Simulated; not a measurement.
# Cu2Cl2F12, PBE +U: a self-consistent calculation at fixed positions

Program: an electronic-structure code (development build), plane waves with its own PAW datasets. The cell is a known structure type with other elements put in, at an estimated volume. It was generated, and needn't be a real material.

## Input

Lengths are in Å, energies in eV and positions fractional. Keys for the starting density, mixing and convergence are left out.

```yaml
crystal:
  lattice:
    - [0.0, 8.96384049, 0.0]
    - [-5.17527905, 5.97589063, 4.5871024]
    - [0.0, 5.97589063, 4.5871024]
  atoms:
    - { symbol: Cu, position: [0.0, 0.0, 0.0] }
    - { symbol: Cu, position: [0.5, 0.5, 0.5] }
    - { symbol: Cl, position: [0.0, 0.0, 0.5] }
    - { symbol: Cl, position: [0.5, 0.5, 0.0] }
    - { symbol: F, position: [0.169, 0.69, 0.07] }
    - { symbol: F, position: [0.669, 0.19, 0.57] }
    - { symbol: F, position: [0.3105, 0.1685, 0.5915] }
    - { symbol: F, position: [0.8105, 0.6685, 0.0915] }
    - { symbol: F, position: [0.0005, 0.1415, 0.6185] }
    - { symbol: F, position: [0.5005, 0.6415, 0.1185] }
    - { symbol: F, position: [0.331, 0.81, 0.43] }
    - { symbol: F, position: [0.831, 0.31, 0.93] }
    - { symbol: F, position: [0.1895, 0.3315, 0.9085] }
    - { symbol: F, position: [0.6895, 0.8315, 0.4085] }
    - { symbol: F, position: [0.4995, 0.3585, 0.8815] }
    - { symbol: F, position: [0.9995, 0.8585, 0.3815] }
kpoints:
  mp_grid: { grid: [4, 4, 5], shift: [0.5, 0.5, 0.5] }
magnetization:
  spin_polarized: true
  magnetic_field: -89.85
scf:
  occupations: { method: fermi_dirac, width: 0.0568 }
hamiltonian:
  pseudopotentials: { kind: paw }
  xc: pbe
  hubbard:
    projectors: all-electron-ortho-atomic
    sites: [{ species: Cu, l: d, u_eff: 4.81 }]
basis:
  ecutwfc: 420
```

## Result

- Free energy: -25084.3826 eV per cell, -1567.7739 eV per atom (its zero depends on the PAW datasets)
- Energy extrapolated to zero smearing: -25084.3503 eV per cell
- Valence electrons: 136
- k-points at the start of the run: 40
- Spin: collinear
- Total spin moment of the cell: about 0.0 μB

Electrons near each atom are the smooth valence density's integral over a sphere (radii in Å: Cu 1.40, Cl 1.28, F 0.96). The spheres may overlap, only waves up to 11 Å⁻¹ are summed, and the values aren't ionic charges. The spin moments are the program's own, from other spheres that don't overlap.

| Atom | Electrons | Spin moment, μB |
|---|---|---|
| Cu 1 | 19.08 | -0.70 |
| Cu 2 | 19.08 | -0.70 |
| Cl 3 | 5.74 | 0.46 |
| Cl 4 | 5.74 | 0.46 |
| F 5 | 6.57 | 0.01 |
| F 6 | 6.57 | 0.01 |
| F 7 | 6.57 | 0.02 |
| F 8 | 6.57 | 0.02 |
| F 9 | 6.57 | 0.02 |
| F 10 | 6.57 | 0.02 |
| F 11 | 6.57 | 0.01 |
| F 12 | 6.57 | 0.01 |
| F 13 | 6.57 | 0.02 |
| F 14 | 6.57 | 0.02 |
| F 15 | 6.57 | 0.02 |
| F 16 | 6.57 | 0.02 |

Long-wave Fourier components of the smooth valence density, as its integral over the cell times exp(-iG·r), in electrons:

| h k l | d, Å | Re | Im |
|---|---|---|---|
| 0 1 1 | 4.587 | 28.1 | 0.00 |
| 1 0 1 | 4.262 | 27.0 | 0.00 |
| 1 2 1 | 4.262 | 27.1 | 0.00 |
| 2 1 1 | 4.262 | 27.0 | 0.00 |
| 1 1 0 | 3.756 | 45.3 | 0.00 |
| 1 -1 0 | 3.756 | 45.3 | 0.00 |
| 2 2 2 | 3.756 | 45.3 | 0.00 |
| 2 0 0 | 2.729 | 27.6 | 0.00 |
| 1 1 2 | 2.729 | 27.6 | 0.00 |
| 1 3 2 | 2.729 | 27.6 | 0.00 |
| 0 2 0 | 2.588 | 3.06 | 0.00 |
| 3 1 2 | 2.588 | 3.06 | 0.00 |
| 3 3 2 | 2.588 | 3.06 | 0.00 |
| 1 0 -1 | 2.345 | 19.1 | 0.00 |

This state isn't known to be the ground state.
